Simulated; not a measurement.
# Au2Ba2Sb2, PBE: a self-consistent calculation at fixed positions

Program: an electronic-structure code (development build), plane waves with its own PAW datasets. The cell is a known structure type with other elements put in, at an estimated volume. It was generated, and needn't be a real material.

## Input

Lengths are in Å, energies in eV and positions fractional. Keys for the starting density, mixing and convergence are left out.

```yaml
crystal:
  lattice:
    - [2.42376, 4.198075, 0.0]
    - [-2.42376, 4.198075, 0.0]
    - [0.0, 0.0, 9.022696]
  atoms:
    - { symbol: Au, position: [0.0, 0.0, 0.0] }
    - { symbol: Au, position: [0.0, 0.0, 0.5] }
    - { symbol: Ba, position: [0.3333, 0.3334, 0.25] }
    - { symbol: Ba, position: [0.6666, 0.6667, 0.75] }
    - { symbol: Sb, position: [0.3333, 0.3334, 0.75] }
    - { symbol: Sb, position: [0.6666, 0.6667, 0.25] }
kpoints:
  mp_grid: { grid: [4, 4, 2], shift: [0.0, 0.0, 0.0] }
magnetization:
  spin_polarized: false
scf:
  occupations: { method: fermi_dirac }
  lower_state_search: "off"
hamiltonian:
  pseudopotentials: { kind: paw }
  xc: pbe
basis:
  ecutwfc: 420
```

## Result

- Free energy: -51164.3164 eV per cell, -8527.3861 eV per atom (its zero depends on the PAW datasets)
- Energy extrapolated to zero smearing: -51164.2607 eV per cell
- Valence electrons: 88
- k-points at the start of the run: 14
- Spin: not polarised

Electrons near each atom are the smooth valence density's integral over a sphere (radii in Å: Au 1.40, Ba 1.40, Sb 1.40). The spheres may overlap, only waves up to 11 Å⁻¹ are summed, and the values aren't ionic charges.

| Atom | Electrons |
|---|---|
| Au 1 | 17.68 |
| Au 2 | 17.68 |
| Ba 3 | 7.62 |
| Ba 4 | 7.62 |
| Sb 5 | 13.27 |
| Sb 6 | 13.27 |

Long-wave Fourier components of the smooth valence density, as its integral over the cell times exp(-iG·r), in electrons:

| h k l | d, Å | Re | Im |
|---|---|---|---|
| 0 0 2 | 4.511 | -4.71 | 0.00 |
| 0 1 0 | 4.198 | 12.9 | 0.01 |
| 1 0 0 | 4.198 | 12.9 | -0.01 |
| 1 1 0 | 4.198 | 12.9 | 0.00 |
| 0 1 1 | 3.806 | 9.80 | 0.00 |
| 0 1 -1 | 3.806 | -9.80 | 0.00 |
| 1 0 1 | 3.806 | 9.80 | 0.00 |
| 1 0 -1 | 3.806 | -9.80 | 0.00 |
| 1 1 1 | 3.806 | -9.80 | 0.00 |
| 1 1 -1 | 3.806 | 9.80 | 0.00 |
| 0 1 2 | 3.073 | 36.6 | 0.00 |
| 0 1 -2 | 3.073 | 36.6 | 0.00 |
| 1 0 2 | 3.073 | 36.6 | 0.00 |
| 1 0 -2 | 3.073 | 36.6 | 0.00 |

This state isn't known to be the ground state.
